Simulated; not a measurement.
# H6Cs2Be2, PBE: a self-consistent calculation at fixed positions

Program: an electronic-structure code (development build), plane waves with its own PAW datasets. The cell is strained, with displaced atoms. It was generated, and needn't be a real material.

## Input

Lengths are in Å, energies in eV and positions fractional. Keys for the starting density, mixing and convergence are left out.

```yaml
crystal:
  lattice:
    - [5.340324, -0.013645, -0.039212]
    - [-0.015891, 6.100926, 0.005354]
    - [-2.593365, 0.013211, 7.648798]
  atoms:
    - { symbol: H, position: [0.914834, 0.255593, 0.64418] }
    - { symbol: H, position: [0.093197, 0.758523, 0.352784] }
    - { symbol: Cs, position: [0.177534, 0.777192, 0.77785] }
    - { symbol: Cs, position: [0.809601, 0.251585, 0.216291] }
    - { symbol: H, position: [0.728482, 0.473666, 0.822761] }
    - { symbol: H, position: [0.289849, 0.967925, 0.185744] }
    - { symbol: H, position: [0.277216, 0.540289, 0.174373] }
    - { symbol: H, position: [0.703509, 0.032562, 0.819879] }
    - { symbol: Be, position: [0.769271, 0.248182, 0.776093] }
    - { symbol: Be, position: [0.241833, 0.743482, 0.237112] }
kpoints:
  mp_grid: { grid: [4, 3, 3], shift: [0.5, 0.5, 0.0] }
magnetization:
  spin_polarized: false
scf:
  occupations: { method: cold, width: 0.2656 }
  lower_state_search: "off"
hamiltonian:
  pseudopotentials: { kind: paw }
  xc: pbe
basis:
  ecutwfc: 420
```

## Result

- Free energy: -11623.1086 eV per cell, -1162.3109 eV per atom (its zero depends on the PAW datasets)
- Energy extrapolated to zero smearing: -11623.1086 eV per cell
- Valence electrons: 28
- k-points at the start of the run: 18
- Spin: not polarised

Electrons near each atom are the smooth valence density's integral over a sphere (radii in Å: H 0.66, Cs 1.40, Be 1.31). The spheres may overlap, only waves up to 11 Å⁻¹ are summed, and the values aren't ionic charges.

| Atom | Electrons |
|---|---|
| H 1 | 0.66 |
| H 2 | 0.69 |
| Cs 3 | 6.68 |
| Cs 4 | 6.68 |
| H 5 | 0.67 |
| H 6 | 0.67 |
| H 7 | 0.70 |
| H 8 | 0.69 |
| Be 9 | 2.04 |
| Be 10 | 2.18 |

Long-wave Fourier components of the smooth valence density, as its integral over the cell times exp(-iG·r), in electrons:

| h k l | d, Å | Re | Im |
|---|---|---|---|
| 0 0 1 | 7.630 | 3.71 | 0.01 |
| 0 1 0 | 6.101 | 1.03 | -0.01 |
| 1 0 0 | 5.045 | 5.83 | 0.11 |
| 1 0 -1 | 5.036 | -4.17 | -0.17 |
| 0 1 1 | 4.769 | -6.19 | 0.69 |
| 0 1 -1 | 4.761 | 6.29 | -1.16 |
| 1 -1 0 | 3.896 | -11.7 | -1.00 |
| 1 -1 -1 | 3.894 | -4.48 | -0.64 |
| 1 1 0 | 3.880 | 11.9 | -0.53 |
| 1 1 -1 | 3.874 | 3.08 | -0.03 |
| 0 0 2 | 3.815 | -12.8 | -0.17 |
| 1 0 1 | 3.688 | 1.17 | 0.65 |
| 1 0 -2 | 3.678 | -3.95 | 0.10 |
| 0 1 2 | 3.237 | -3.96 | 0.18 |

This state isn't known to be the ground state.
